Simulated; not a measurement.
# Au2Tl2Cl8, r2SCAN: a self-consistent calculation at fixed positions

Program: an electronic-structure code (development build), plane waves with its own PAW datasets. The cell matches entry 2018865 of the Crystallography Open Database, at 1.032 times its volume per atom.

## Input

Lengths are in Å, energies in eV and positions fractional. Keys for the starting density, mixing and convergence are left out.

```yaml
crystal:
  lattice:
    - [6.21476302, 2.94364893, 0.0]
    - [6.21476302, -2.94364893, 0.0]
    - [2.04935575, 0.0, -9.56751094]
  atoms:
    - { symbol: Au, position: [0.0, 0.5, 0.5] }
    - { symbol: Au, position: [0.5, 0.0, 0.0] }
    - { symbol: Tl, position: [0.226, 0.774, 0.75] }
    - { symbol: Tl, position: [0.774, 0.226, 0.25] }
    - { symbol: Cl, position: [0.7956, 0.3284, 0.57] }
    - { symbol: Cl, position: [0.6716, 0.2044, 0.93] }
    - { symbol: Cl, position: [0.2044, 0.6716, 0.43] }
    - { symbol: Cl, position: [0.3284, 0.7956, 0.07] }
    - { symbol: Cl, position: [0.7211, 0.8177, 0.645] }
    - { symbol: Cl, position: [0.1823, 0.2789, 0.855] }
    - { symbol: Cl, position: [0.2789, 0.1823, 0.355] }
    - { symbol: Cl, position: [0.8177, 0.7211, 0.145] }
kpoints:
  mp_grid: { grid: [4, 4, 2], shift: [0.5, 0.5, 0.0] }
magnetization:
  spin_polarized: false
scf:
  occupations: { method: fermi_dirac }
  lower_state_search: "off"
hamiltonian:
  pseudopotentials: { kind: paw }
  xc: r2scan
basis:
  ecutwfc: 500
```

## Result

- Free energy: -57921.4534 eV per cell, -4826.7878 eV per atom (its zero depends on the PAW datasets)
- Energy extrapolated to zero smearing: -57921.4533 eV per cell
- Valence electrons: 120
- k-points at the start of the run: 12
- Spin: not polarised

Electrons near each atom are the smooth valence density's integral over a sphere (radii in Å: Au 1.40, Tl 1.40, Cl 1.28). The spheres may overlap, only waves up to 11 Å⁻¹ are summed, and the values aren't ionic charges.

| Atom | Electrons |
|---|---|
| Au 1 | 17.99 |
| Au 2 | 17.99 |
| Tl 3 | 11.08 |
| Tl 4 | 11.08 |
| Cl 5 | 6.23 |
| Cl 6 | 6.23 |
| Cl 7 | 6.23 |
| Cl 8 | 6.23 |
| Cl 9 | 6.21 |
| Cl 10 | 6.21 |
| Cl 11 | 6.21 |
| Cl 12 | 6.21 |

Long-wave Fourier components of the smooth valence density, as the integral over the cell of the density times exp(-iG·r), in electrons:

| h k l | d, Å | Re | Im |
|---|---|---|---|
| 1 1 0 | 6.077 | -17.7 | 0.00 |
| 0 1 0 | 5.298 | 3.55 | 0.00 |
| 1 0 0 | 5.298 | 3.55 | 0.00 |
| 0 1 1 | 4.826 | 23.8 | 0.00 |
| 1 0 1 | 4.826 | -23.8 | 0.00 |
| 0 0 2 | 4.784 | 19.5 | 0.00 |
| 0 1 -1 | 4.465 | 42.9 | 0.00 |
| 1 0 -1 | 4.465 | -42.9 | 0.00 |
| 1 1 2 | 4.212 | -39.5 | 0.00 |
| 0 1 2 | 3.724 | 12.9 | 0.00 |
| 1 0 2 | 3.724 | 12.9 | 0.00 |
| 1 1 -2 | 3.426 | -24.8 | 0.00 |
| 0 1 -2 | 3.400 | -19.2 | 0.00 |
| 1 0 -2 | 3.400 | -19.2 | 0.00 |

This state isn't known to be the ground state.
